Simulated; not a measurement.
# S2SmK, r2SCANh: a self-consistent calculation at fixed positions

Program: an electronic-structure code (development build), plane waves with its own PAW datasets. The cell is a known structure type with other elements put in, at an estimated volume. It was generated, and needn't be a real material.

## Input

Lengths are in Å, energies in eV and positions fractional. Keys for the starting density, mixing and convergence are left out.

```yaml
crystal:
  lattice:
    - [2.018604, 3.496322, 0.0]
    - [-2.018604, 3.496322, 0.0]
    - [0.0, -2.330882, 7.238844]
  atoms:
    - { symbol: S, position: [0.23501, 0.23501, 0.70503] }
    - { symbol: S, position: [0.76499, 0.76499, 0.29497] }
    - { symbol: Sm, position: [0.5, 0.5, 0.5], spin: 5.0 }
    - { symbol: K, position: [0.0, 0.0, 0.0] }
kpoints:
  mp_grid: { grid: [3, 3, 2], shift: [0, 0, 0] }
magnetization:
  spin_polarized: true
scf:
  occupations: { method: fermi_dirac, width: 0.033 }
hamiltonian:
  pseudopotentials: { kind: paw }
  xc: r2scanh
basis:
  ecutwfc: 500
```

## Result

The hybrid ran on the mesh above. Its free energy and density were then corrected to a 5×5×3 mesh, by adding the change that an r2SCAN run showed between the two meshes.

- Free energy: -11619.2741 eV per cell, -2904.8185 eV per atom (its zero depends on the PAW datasets)
- Valence electrons: 37
- k-points at the start of the run: 8
- Spin: collinear
- Total spin moment of the cell: about 5.0 μB

Electrons near each atom are the smooth valence density's integral over a sphere (radii in Å: S 1.32, Sm 1.40, K 1.40). The spheres may overlap, only waves up to 11 Å⁻¹ are summed, and the values aren't ionic charges. The spin moments are the program's own, from other spheres that don't overlap.

| Atom | Electrons | Spin moment, μB |
|---|---|---|
| S 1 | 5.45 | -0.07 |
| S 2 | 5.45 | -0.07 |
| Sm 3 | 13.60 | 5.06 |
| K 4 | 7.86 | 0.00 |

Long-wave Fourier components of the smooth valence density, as its integral over the cell times exp(-iG·r), in electrons:

| h k l | d, Å | Re | Im |
|---|---|---|---|
| 0 0 1 | 7.239 | -9.06 | 0.00 |
| 0 0 2 | 3.619 | 9.89 | 0.00 |
| 1 0 0 | 3.452 | -3.36 | 0.00 |
| 1 1 -1 | 3.452 | -3.36 | 0.00 |
| 0 1 0 | 3.452 | -3.36 | 0.00 |
| 1 0 -1 | 3.328 | 8.67 | 0.00 |
| 0 1 -1 | 3.328 | 8.67 | 0.00 |
| 1 1 0 | 3.328 | 8.66 | 0.00 |
| 1 0 1 | 2.939 | 18.3 | 0.00 |
| 1 1 -2 | 2.939 | 18.3 | 0.00 |
| 0 1 1 | 2.939 | 18.3 | 0.00 |
| 1 0 -2 | 2.724 | -1.15 | 0.00 |
| 0 1 -2 | 2.724 | -1.15 | 0.00 |
| 1 1 1 | 2.724 | -1.16 | 0.00 |

This state isn't known to be the ground state. A hybrid can settle in a wrong state on a partly filled d or f shell, so these values are doubtful.
